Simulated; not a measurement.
# Ir2Li2Ga4, PBE: a self-consistent calculation at fixed positions

Program: an electronic-structure code (development build), plane waves with its own PAW datasets. The cell is disordered. It was generated, and needn't be a real material.

## Input

Lengths are in Å, energies in eV and positions fractional. Keys for the starting density, mixing and convergence are left out.

```yaml
crystal:
  lattice:
    - [5.579281, -0.343635, 0.143675]
    - [0.546144, 5.453083, 0.635008]
    - [0.864435, -0.229968, 3.733623]
  atoms:
    - { symbol: Ir, position: [0.767067, 0.051354, 0.052545] }
    - { symbol: Ir, position: [0.18616, 0.771164, 0.095686] }
    - { symbol: Li, position: [0.487131, 0.759869, 0.488419] }
    - { symbol: Li, position: [0.088574, 0.369847, 0.790488] }
    - { symbol: Ga, position: [0.523573, 0.216744, 0.628389] }
    - { symbol: Ga, position: [0.851135, 0.487258, 0.374566] }
    - { symbol: Ga, position: [0.603268, 0.524949, 0.969497] }
    - { symbol: Ga, position: [0.275041, 0.183684, 0.233205] }
kpoints:
  mp_grid: { grid: [4, 3, 5], shift: [0.5, 0.5, 0.5] }
magnetization:
  spin_polarized: false
scf:
  occupations: { method: fermi_dirac }
  lower_state_search: "off"
hamiltonian:
  pseudopotentials: { kind: paw }
  xc: pbe
basis:
  ecutwfc: 420
```

## Result

- Free energy: -39409.5320 eV per cell, -4926.1915 eV per atom (its zero depends on the PAW datasets)
- Energy extrapolated to zero smearing: -39409.4782 eV per cell
- Valence electrons: 92
- k-points at the start of the run: 30
- Spin: not polarised

Electrons near each atom are the smooth valence density's integral over a sphere (radii in Å: Ir 1.40, Li 1.40, Ga 1.40). The spheres may overlap, only waves up to 11 Å⁻¹ are summed, and the values aren't ionic charges.

| Atom | Electrons |
|---|---|
| Ir 1 | 15.97 |
| Ir 2 | 15.97 |
| Li 3 | 3.47 |
| Li 4 | 3.43 |
| Ga 5 | 12.73 |
| Ga 6 | 12.55 |
| Ga 7 | 12.53 |
| Ga 8 | 12.41 |

Long-wave Fourier components of the smooth valence density, as its integral over the cell times exp(-iG·r), in electrons:

| h k l | d, Å | Re | Im |
|---|---|---|---|
| 0 1 0 | 5.500 | -1.68 | -10.3 |
| 1 0 0 | 5.408 | -8.60 | 5.97 |
| 1 1 0 | 3.901 | 6.12 | 3.17 |
| 1 -1 0 | 3.813 | -6.52 | -17.6 |
| 0 0 1 | 3.706 | 16.2 | -16.6 |
| 1 0 1 | 3.493 | -5.32 | -11.9 |
| 0 1 1 | 3.173 | 10.3 | 7.59 |
| 1 1 1 | 3.058 | 12.3 | 9.45 |
| 0 1 -1 | 2.982 | 2.76 | 12.7 |
| 1 -1 1 | 2.850 | 2.09 | 10.2 |
| 1 0 -1 | 2.752 | 7.70 | 10.5 |
| 0 2 0 | 2.750 | -0.47 | -12.4 |
| 2 0 0 | 2.704 | -12.6 | -5.81 |
| 2 0 1 | 2.504 | -5.93 | 6.67 |

This state isn't known to be the ground state.
